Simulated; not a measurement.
# As2Li2I2, r2SCAN: a self-consistent calculation at fixed positions

Program: an electronic-structure code (development build), plane waves with its own PAW datasets. The cell is a known structure type with other elements put in, then strained and with its atoms displaced. It was generated, and needn't be a real material.

## Input

Lengths are in Å, energies in eV and positions fractional. Keys for the starting density, mixing and convergence are left out.

```yaml
crystal:
  lattice:
    - [4.555107, -0.054964, -0.018729]
    - [-0.054964, 4.676444, 0.053593]
    - [-0.031069, 0.088902, 7.796191]
  atoms:
    - { symbol: As, position: [0.005094, 0.512864, 0.777213] }
    - { symbol: As, position: [0.478963, 0.000475, 0.218884] }
    - { symbol: Li, position: [0.003774, 0.506699, 0.349536] }
    - { symbol: Li, position: [0.496658, 0.011196, 0.655069] }
    - { symbol: I, position: [0.013933, 0.99638, 0.996689] }
    - { symbol: I, position: [0.511587, 0.509653, 0.993552] }
kpoints:
  mp_grid: { grid: [4, 4, 3], shift: [0.5, 0.5, 0.0] }
magnetization:
  spin_polarized: false
scf:
  occupations: { method: methfessel_paxton, width: 0.2 }
  lower_state_search: "off"
hamiltonian:
  pseudopotentials: { kind: paw }
  xc: r2scan
total_charge: -1
basis:
  ecutwfc: 500
```

## Result

- Free energy: -25184.4976 eV per cell, -4197.4163 eV per atom (its zero depends on the PAW datasets)
- Energy extrapolated to zero smearing: -25184.4952 eV per cell
- Valence electrons: 71
- k-points at the start of the run: 24
- Spin: not polarised

Electrons near each atom are the smooth valence density's integral over a sphere (radii in Å: As 1.40, Li 1.40, I 1.40). The spheres may overlap, only waves up to 11 Å⁻¹ are summed, and the values aren't ionic charges.

| Atom | Electrons |
|---|---|
| As 1 | 13.95 |
| As 2 | 13.94 |
| Li 3 | 2.27 |
| Li 4 | 2.28 |
| I 5 | 15.23 |
| I 6 | 15.22 |

Long-wave Fourier components of the smooth valence density, as its integral over the cell times exp(-iG·r), in electrons:

| h k l | d, Å | Re | Im |
|---|---|---|---|
| 0 0 1 | 7.795 | 33.1 | 1.05 |
| 0 1 0 | 4.675 | 0.07 | 2.03 |
| 1 0 0 | 4.554 | 0.08 | -2.34 |
| 0 1 1 | 4.050 | -0.45 | -18.9 |
| 0 1 -1 | 3.969 | 1.19 | 21.2 |
| 1 0 -1 | 3.945 | 0.86 | -19.9 |
| 1 0 1 | 3.919 | -1.52 | 18.9 |
| 0 0 2 | 3.897 | 1.34 | 1.01 |
| 1 -1 0 | 3.301 | -3.12 | -3.52 |
| 1 1 0 | 3.224 | -3.17 | -2.10 |
| 1 -1 -1 | 3.064 | 19.5 | -1.96 |
| 0 1 2 | 3.027 | -0.43 | -10.7 |
| 1 -1 1 | 3.017 | 17.8 | -0.99 |
| 1 1 1 | 2.990 | 16.1 | -1.64 |

This state isn't known to be the ground state.
